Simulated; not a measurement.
# Sr2MoMnO6, PBE +U: a self-consistent calculation at fixed positions

Program: an electronic-structure code (development build), plane waves with its own PAW datasets. The cell is a known structure type with other elements put in, at an estimated volume. It was generated, and needn't be a real material.

## Input

Lengths are in Å, energies in eV and positions fractional. Keys for the starting density, mixing and convergence are left out.

```yaml
crystal:
  lattice:
    - [0.0, 5.65652, 0.0]
    - [5.65652, 0.0, 0.0]
    - [2.82826, 2.82826, -4.013176]
  atoms:
    - { symbol: Sr, position: [0.75, 0.25, 0.5] }
    - { symbol: Sr, position: [0.25, 0.75, 0.5] }
    - { symbol: Mo, position: [0.5, 0.5, 0.0], spin: 2.0 }
    - { symbol: Mn, position: [0.0, 0.0, 0.0], spin: -4.5 }
    - { symbol: O, position: [0.235, 0.235, 0.53] }
    - { symbol: O, position: [0.765, 0.765, 0.47] }
    - { symbol: O, position: [0.248, 0.248, 0.0] }
    - { symbol: O, position: [0.248, 0.752, 0.0] }
    - { symbol: O, position: [0.752, 0.752, 0.0] }
    - { symbol: O, position: [0.752, 0.248, 0.0] }
kpoints:
  mp_grid: { grid: [4, 4, 5], shift: [0.5, 0.5, 0.5] }
magnetization:
  spin_polarized: true
scf:
  occupations: { method: fermi_dirac }
hamiltonian:
  pseudopotentials: { kind: paw }
  xc: pbe
  hubbard:
    projectors: all-electron-ortho-atomic
    sites:
      - { species: Mn, l: d, u_eff: 2.45 }
      - { species: Mo, l: d, u_eff: 3.88 }
      - { species: O, l: p, u_eff: 0.0 }
    v: [{ species: [Mn, O], l: [d, p], v: 0.54, r_cut: 2.263 }]
basis:
  ecutwfc: 420
```

## Result

- Free energy: -19351.0748 eV per cell, -1935.1075 eV per atom (its zero depends on the PAW datasets)
- Energy extrapolated to zero smearing: -19351.0373 eV per cell
- Valence electrons: 85
- k-points at the start of the run: 26
- Spin: collinear
- Total spin moment of the cell: about -1.6 μB

Electrons near each atom are the smooth valence density's integral over a sphere (radii in Å: Sr 1.40, Mo 1.40, Mn 1.40, O 0.95). The spheres may overlap, only waves up to 11 Å⁻¹ are summed, and the values aren't ionic charges. The spin moments are the program's own, from other spheres that don't overlap.

| Atom | Electrons | Spin moment, μB |
|---|---|---|
| Sr 1 | 8.01 | 0.00 |
| Sr 2 | 8.01 | 0.00 |
| Mo 3 | 12.89 | 0.93 |
| Mn 4 | 15.35 | -2.64 |
| O 5 | 5.69 | -0.02 |
| O 6 | 5.69 | -0.02 |
| O 7 | 5.69 | 0.00 |
| O 8 | 5.69 | 0.00 |
| O 9 | 5.69 | 0.00 |
| O 10 | 5.69 | 0.00 |

Long-wave Fourier components of the smooth valence density, as its integral over the cell times exp(-iG·r), in electrons:

| h k l | d, Å | Re | Im |
|---|---|---|---|
| 0 1 0 | 4.624 | 3.29 | 0.00 |
| 0 1 1 | 4.624 | 3.29 | 0.00 |
| 1 0 0 | 4.624 | 3.29 | 0.00 |
| 1 0 1 | 4.624 | 3.29 | 0.00 |
| 0 0 1 | 4.013 | 19.4 | 0.00 |
| 1 1 1 | 4.000 | 19.4 | 0.00 |
| 1 -1 0 | 4.000 | 19.4 | 0.00 |
| 1 1 0 | 2.833 | 17.0 | 0.00 |
| 1 1 2 | 2.833 | 17.0 | 0.00 |
| 1 -1 1 | 2.833 | 17.0 | 0.00 |
| 1 -1 -1 | 2.833 | 17.0 | 0.00 |
| 0 2 1 | 2.828 | 16.8 | 0.00 |
| 2 0 1 | 2.828 | 16.8 | 0.00 |
| 0 1 2 | 2.419 | 1.01 | 0.00 |

This state isn't known to be the ground state.
